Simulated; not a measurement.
# Zn2Al4O8, r2SCAN: a self-consistent calculation at fixed positions

Program: an electronic-structure code (development build), plane waves with its own PAW datasets. The cell is a known structure type with other elements put in, at an estimated volume, with no exact symmetry. It was generated, and needn't be a real material.

## Input

Lengths are in Å, energies in eV and positions fractional. Keys for the starting density, mixing and convergence are left out.

```yaml
crystal:
  lattice:
    - [-0.00960028, 4.05068746, 4.091277]
    - [4.11515838, -0.0260391, 4.10771482]
    - [4.10917937, 4.06114825, -0.02006108]
  atoms:
    - { symbol: Zn, position: [0.135215, 0.118625, 0.128311] }
    - { symbol: Zn, position: [0.866917, 0.878555, 0.877774] }
    - { symbol: Al, position: [0.487757, 0.507003, 0.504217] }
    - { symbol: Al, position: [0.998946, 0.498579, 0.498404] }
    - { symbol: Al, position: [0.494974, 0.506494, 0.001533] }
    - { symbol: Al, position: [0.495275, 0.001007, 0.499602] }
    - { symbol: O, position: [0.265422, 0.264651, 0.264907] }
    - { symbol: O, position: [0.290246, 0.740842, 0.732226] }
    - { symbol: O, position: [0.259938, 0.265638, 0.704614] }
    - { symbol: O, position: [0.732346, 0.289459, 0.742438] }
    - { symbol: O, position: [0.712471, 0.268078, 0.256732] }
    - { symbol: O, position: [0.741442, 0.734889, 0.729881] }
    - { symbol: O, position: [0.259421, 0.698644, 0.265342] }
    - { symbol: O, position: [0.739621, 0.745247, 0.282463] }
kpoints:
  mp_grid: { grid: [4, 4, 4], shift: [0.0, 0.0, 0.0] }
magnetization:
  spin_polarized: false
scf:
  occupations: { method: cold, width: 0.0573 }
  lower_state_search: "off"
hamiltonian:
  pseudopotentials: { kind: paw }
  xc: r2scan
basis:
  ecutwfc: 500
```

## Result

- Free energy: -13381.0340 eV per cell, -955.7881 eV per atom (its zero depends on the PAW datasets)
- Energy extrapolated to zero smearing: -13381.0340 eV per cell
- Valence electrons: 84
- k-points at the start of the run: 36
- Spin: not polarised

Electrons near each atom are the smooth valence density's integral over a sphere (radii in Å: Zn 1.40, Al 1.40, O 0.95). The spheres may overlap, only waves up to 11 Å⁻¹ are summed, and the values aren't ionic charges.

| Atom | Electrons |
|---|---|
| Zn 1 | 11.69 |
| Zn 2 | 11.85 |
| Al 3 | 3.41 |
| Al 4 | 3.65 |
| Al 5 | 3.58 |
| Al 6 | 3.54 |
| O 7 | 5.89 |
| O 8 | 5.88 |
| O 9 | 5.87 |
| O 10 | 5.85 |
| O 11 | 5.84 |
| O 12 | 5.86 |
| O 13 | 5.90 |
| O 14 | 5.86 |

Long-wave Fourier components of the smooth valence density, as the integral over the cell of the density times exp(-iG·r), in electrons:

| h k l | d, Å | Re | Im |
|---|---|---|---|
| 0 1 0 | 4.751 | 6.14 | 0.12 |
| 0 0 1 | 4.742 | 5.93 | -0.41 |
| 1 0 0 | 4.726 | 5.52 | -0.19 |
| 1 1 1 | 4.711 | -5.24 | 0.31 |
| 0 1 1 | 4.117 | 0.50 | -0.06 |
| 1 1 0 | 4.109 | -0.63 | 0.82 |
| 1 0 1 | 4.069 | -1.14 | 0.83 |
| 1 0 -1 | 2.910 | 17.4 | 1.07 |
| 1 2 1 | 2.907 | -17.9 | 1.27 |
| 0 1 -1 | 2.904 | 17.5 | -0.11 |
| 1 -1 0 | 2.900 | 17.6 | -0.15 |
| 1 1 2 | 2.888 | -17.7 | 0.63 |
| 2 1 1 | 2.878 | -17.4 | -0.56 |
| 0 2 1 | 2.484 | -8.88 | -0.21 |

This state isn't known to be the ground state.
